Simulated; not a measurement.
# Ag5S4PCl2, PBEsol: a self-consistent calculation at fixed positions

Program: an electronic-structure code (development build), plane waves with its own PAW datasets. The cell is a slab in vacuum. It was generated, and needn't be a real material.

## Input

Lengths are in Å, energies in eV and positions fractional. Keys for the starting density, mixing and convergence are left out.

```yaml
crystal:
  lattice:
    - [7.390625, 0.0, 0.0]
    - [-0.20774, -6.344865, 0.0]
    - [0.0, 0.0, 21.45652002]
  atoms:
    - { symbol: Ag, position: [0.493642, 0.396097, 0.60385002] }
    - { symbol: Ag, position: [0.775279, 0.425969, 0.40943134] }
    - { symbol: Ag, position: [0.240793, 0.875517, 0.51386493] }
    - { symbol: Ag, position: [0.219081, 0.437875, 0.41445845] }
    - { symbol: Ag, position: [0.781022, 0.881009, 0.50151507] }
    - { symbol: S, position: [0.987724, 0.10037, 0.60203509] }
    - { symbol: S, position: [0.015215, 0.549626, 0.52368666] }
    - { symbol: P, position: [0.984016, 0.4041, 0.59795367] }
    - { symbol: S, position: [0.215798, 0.057948, 0.40182015] }
    - { symbol: S, position: [0.756687, 0.03806, 0.39614998] }
    - { symbol: Cl, position: [0.516296, 0.538443, 0.47986518] }
    - { symbol: Cl, position: [0.492862, 0.978012, 0.57243278] }
kpoints:
  mp_grid: { grid: [3, 3, 1], shift: [0.5, 0.0, 0.0] }
magnetization:
  spin_polarized: false
scf:
  occupations: { method: fermi_dirac }
  lower_state_search: "off"
hamiltonian:
  pseudopotentials: { kind: paw }
  xc: pbesol
efield:
  axis: 3
  dipole_correction: true
basis:
  ecutwfc: 420
```

## Result

- Free energy: -44007.3846 eV per cell, -3667.2820 eV per atom (its zero depends on the PAW datasets)
- Energy extrapolated to zero smearing: -44007.2813 eV per cell
- Valence electrons: 138
- k-points at the start of the run: 5
- Spin: not polarised

Electrons near each atom are the smooth valence density's integral over a sphere (radii in Å: Ag 1.40, S 1.32, P 1.39, Cl 1.28). The spheres may overlap, only waves up to 11 Å⁻¹ are summed, and the values aren't ionic charges.

| Atom | Electrons |
|---|---|
| Ag 1 | 17.71 |
| Ag 2 | 17.87 |
| Ag 3 | 17.99 |
| Ag 4 | 17.88 |
| Ag 5 | 17.89 |
| S 6 | 5.41 |
| S 7 | 5.60 |
| P 8 | 5.27 |
| S 9 | 4.98 |
| S 10 | 5.01 |
| Cl 11 | 6.15 |
| Cl 12 | 6.21 |

Long-wave Fourier components of the smooth valence density, as its integral over the cell times exp(-iG·r), in electrons:

| h k l | d, Å | Re | Im |
|---|---|---|---|
| 0 0 1 | 21.456 | -122 | -4.20 |
| 0 0 2 | 10.728 | 79.9 | 7.40 |
| 1 0 0 | 7.387 | -3.43 | -0.07 |
| 0 0 3 | 7.152 | -30.2 | -8.59 |
| 1 0 1 | 6.984 | 4.57 | -9.63 |
| 1 0 -1 | 6.984 | 0.00 | 10.5 |
| 0 1 0 | 6.345 | -13.8 | -5.30 |
| 0 1 1 | 6.084 | 7.57 | 6.35 |
| 0 1 -1 | 6.084 | 10.6 | -7.13 |
| 1 0 2 | 6.084 | -3.06 | 14.8 |
| 1 0 -2 | 6.084 | 4.55 | -17.2 |
| 0 1 2 | 5.461 | 7.04 | 1.49 |
| 0 1 -2 | 5.461 | -0.39 | 28.0 |
| 0 0 4 | 5.364 | -8.63 | 6.95 |

This state isn't known to be the ground state.
